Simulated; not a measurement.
# Tl4Tb2, PBE: a self-consistent calculation at fixed positions

Program: an electronic-structure code (development build), plane waves with its own PAW datasets. The cell is disordered. It was generated, and needn't be a real material.

## Input

Lengths are in Å, energies in eV and positions fractional. Keys for the starting density, mixing and convergence are left out.

```yaml
crystal:
  lattice:
    - [5.763592, -0.242477, 0.475206]
    - [0.407714, 5.94094, -0.451506]
    - [0.465397, 0.984138, 5.404317]
  atoms:
    - { symbol: Tl, position: [0.202771, 0.682, 0.786429] }
    - { symbol: Tl, position: [0.363812, 0.997078, 0.349442] }
    - { symbol: Tl, position: [0.584932, 0.356891, 0.660385] }
    - { symbol: Tl, position: [0.628297, 0.881459, 0.839646] }
    - { symbol: Tb, position: [0.062814, 0.185692, 0.862978] }
    - { symbol: Tb, position: [0.882442, 0.739655, 0.314379] }
kpoints:
  mp_grid: { grid: [3, 3, 4], shift: [0.0, 0.5, 0.0] }
magnetization:
  spin_polarized: false
scf:
  occupations: { method: fermi_dirac }
  lower_state_search: "off"
hamiltonian:
  pseudopotentials: { kind: paw }
  xc: pbe
basis:
  ecutwfc: 420
```

## Result

- Free energy: -65653.9170 eV per cell, -10942.3195 eV per atom (its zero depends on the PAW datasets)
- Energy extrapolated to zero smearing: -65653.0401 eV per cell
- Valence electrons: 90
- k-points at the start of the run: 19
- Spin: not polarised

Electrons near each atom are the smooth valence density's integral over a sphere (radii in Å: Tl 1.40, Tb 1.40). The spheres may overlap, only waves up to 11 Å⁻¹ are summed, and the values aren't ionic charges.

| Atom | Electrons |
|---|---|
| Tl 1 | 11.47 |
| Tl 2 | 11.35 |
| Tl 3 | 11.38 |
| Tl 4 | 11.43 |
| Tb 5 | 16.87 |
| Tb 6 | 16.85 |

Long-wave Fourier components of the smooth valence density, as its integral over the cell times exp(-iG·r), in electrons:

| h k l | d, Å | Re | Im |
|---|---|---|---|
| 0 1 0 | 5.936 | 12.9 | 10.2 |
| 1 0 0 | 5.716 | 6.21 | -0.55 |
| 0 0 1 | 5.413 | 0.30 | 16.9 |
| 1 0 1 | 4.277 | 15.8 | -8.54 |
| 0 1 1 | 4.233 | 20.4 | -10.4 |
| 1 1 0 | 4.124 | -9.62 | -1.37 |
| 1 -1 0 | 4.112 | 5.05 | -6.65 |
| 0 1 -1 | 3.802 | -10.9 | -0.20 |
| 1 0 -1 | 3.656 | 2.55 | -0.35 |
| 1 1 1 | 3.623 | 4.88 | 10.2 |
| 1 -1 1 | 3.335 | -17.9 | 18.4 |
| 1 -1 -1 | 3.216 | 24.1 | 23.4 |
| 1 1 -1 | 3.019 | -5.10 | -23.7 |
| 0 2 0 | 2.968 | -18.0 | -1.23 |

This state isn't known to be the ground state.
